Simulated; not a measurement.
# V2F4, PBE: a self-consistent calculation at fixed positions

Program: an electronic-structure code (development build), plane waves with its own PAW datasets. The cell is a known structure type with other elements put in, at an estimated volume. It was generated, and needn't be a real material.

## Input

Lengths are in Å, energies in eV and positions fractional. Keys for the starting density, mixing and convergence are left out.

```yaml
crystal:
  lattice:
    - [4.96208622, 0.0, 0.0]
    - [0.0, 4.96208622, 0.0]
    - [0.0, 0.0, 3.2618357]
  atoms:
    - { symbol: V, position: [0.0, 0.0, 0.0], spin: 3.0 }
    - { symbol: V, position: [0.5, 0.5, 0.5], spin: 3.0 }
    - { symbol: F, position: [0.304, 0.304, 0.0] }
    - { symbol: F, position: [0.696, 0.696, 0.0] }
    - { symbol: F, position: [0.804, 0.196, 0.5] }
    - { symbol: F, position: [0.196, 0.804, 0.5] }
kpoints:
  mp_grid: { grid: [4, 4, 6], shift: [0.0, 0.0, 0.5] }
magnetization:
  spin_polarized: true
scf:
  occupations: { method: fermi_dirac }
hamiltonian:
  pseudopotentials: { kind: paw }
  xc: pbe
basis:
  ecutwfc: 420
```

## Result

- Free energy: -9061.8157 eV per cell, -1510.3026 eV per atom (its zero depends on the PAW datasets)
- Energy extrapolated to zero smearing: -9061.8141 eV per cell
- Valence electrons: 54
- k-points at the start of the run: 18
- Spin: collinear
- Total spin moment of the cell: about 6.0 μB

Electrons near each atom are the smooth valence density's integral over a sphere (radii in Å: V 1.40, F 0.96). The spheres may overlap, only waves up to 11 Å⁻¹ are summed, and the values aren't ionic charges. The spin moments are the program's own, from other spheres that don't overlap.

| Atom | Electrons | Spin moment, μB |
|---|---|---|
| V 1 | 12.04 | 2.30 |
| V 2 | 12.04 | 2.30 |
| F 3 | 6.72 | 0.03 |
| F 4 | 6.72 | 0.03 |
| F 5 | 6.72 | 0.03 |
| F 6 | 6.72 | 0.03 |

Long-wave Fourier components of the smooth valence density, as its integral over the cell times exp(-iG·r), in electrons:

| h k l | d, Å | Re | Im |
|---|---|---|---|
| 1 1 0 | 3.509 | 20.9 | 0.00 |
| 1 -1 0 | 3.509 | 20.9 | 0.00 |
| 0 1 1 | 2.726 | 8.77 | 0.00 |
| 0 1 -1 | 2.726 | 8.77 | 0.00 |
| 1 0 1 | 2.726 | 8.77 | 0.00 |
| 1 0 -1 | 2.726 | 8.77 | 0.00 |
| 0 2 0 | 2.481 | -0.52 | 0.00 |
| 2 0 0 | 2.481 | -0.52 | 0.00 |
| 1 1 1 | 2.389 | -16.8 | 0.00 |
| 1 1 -1 | 2.389 | -16.8 | 0.00 |
| 1 -1 1 | 2.389 | 16.8 | 0.00 |
| 1 -1 -1 | 2.389 | 16.8 | 0.00 |
| 1 2 0 | 2.219 | 10.5 | 0.00 |
| 1 -2 0 | 2.219 | -10.5 | 0.00 |

This state isn't known to be the ground state.
